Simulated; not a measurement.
# AuPbTm, r2SCAN: a self-consistent calculation at fixed positions

Program: an electronic-structure code (development build), plane waves with its own PAW datasets. The cell is a known structure type with other elements put in, then strained and with its atoms displaced. It was generated, and needn't be a real material.

## Input

Lengths are in Å, energies in eV and positions fractional. Keys for the starting density, mixing and convergence are left out.

```yaml
crystal:
  lattice:
    - [0.000902, 3.343362, 3.245316]
    - [3.285809, -0.009073, 3.255291]
    - [3.291242, 3.358771, -0.014507]
  atoms:
    - { symbol: Au, position: [0.282828, 0.254362, 0.228762] }
    - { symbol: Pb, position: [0.018571, 0.974237, 0.924554] }
    - { symbol: Tm, position: [0.510508, 0.545751, 0.467628] }
kpoints:
  mp_grid: { grid: [5, 5, 5], shift: [0.5, 0.5, 0.0] }
magnetization:
  spin_polarized: false
scf:
  occupations: { method: fermi_dirac }
  lower_state_search: standard
hamiltonian:
  pseudopotentials: { kind: paw }
  xc: r2scan
basis:
  ecutwfc: 500
```

## Result

- Free energy: -38007.7193 eV per cell, -12669.2398 eV per atom (its zero depends on the PAW datasets)
- Energy extrapolated to zero smearing: -38007.5466 eV per cell
- Valence electrons: 56
- k-points at the start of the run: 63
- Spin: not polarised

Electrons near each atom are the smooth valence density's integral over a sphere (radii in Å: Au 1.40, Pb 1.40, Tm 1.40). The spheres may overlap, only waves up to 11 Å⁻¹ are summed, and the values aren't ionic charges.

| Atom | Electrons |
|---|---|
| Au 1 | 18.14 |
| Pb 2 | 12.28 |
| Tm 3 | 20.98 |

Long-wave Fourier components of the smooth valence density, as its integral over the cell times exp(-iG·r), in electrons:

| h k l | d, Å | Re | Im |
|---|---|---|---|
| 0 0 1 | 3.824 | -7.26 | -13.2 |
| 0 1 0 | 3.815 | -8.20 | -7.45 |
| 1 1 1 | 3.801 | -8.09 | 21.2 |
| 1 0 0 | 3.800 | -11.3 | -13.6 |
| 1 0 1 | 3.356 | 11.6 | 6.15 |
| 0 1 1 | 3.288 | 10.5 | 2.13 |
| 1 1 0 | 3.257 | 11.4 | -2.44 |
| 1 1 2 | 2.351 | 25.4 | 5.61 |
| 1 -1 0 | 2.346 | 27.1 | -0.16 |
| 0 1 -1 | 2.346 | 25.8 | -9.40 |
| 2 1 1 | 2.329 | 26.4 | -3.39 |
| 1 0 -1 | 2.316 | 25.5 | -9.42 |
| 1 2 1 | 2.312 | 24.8 | -3.34 |
| 1 0 2 | 2.020 | -8.60 | 6.31 |

This state isn't known to be the ground state.
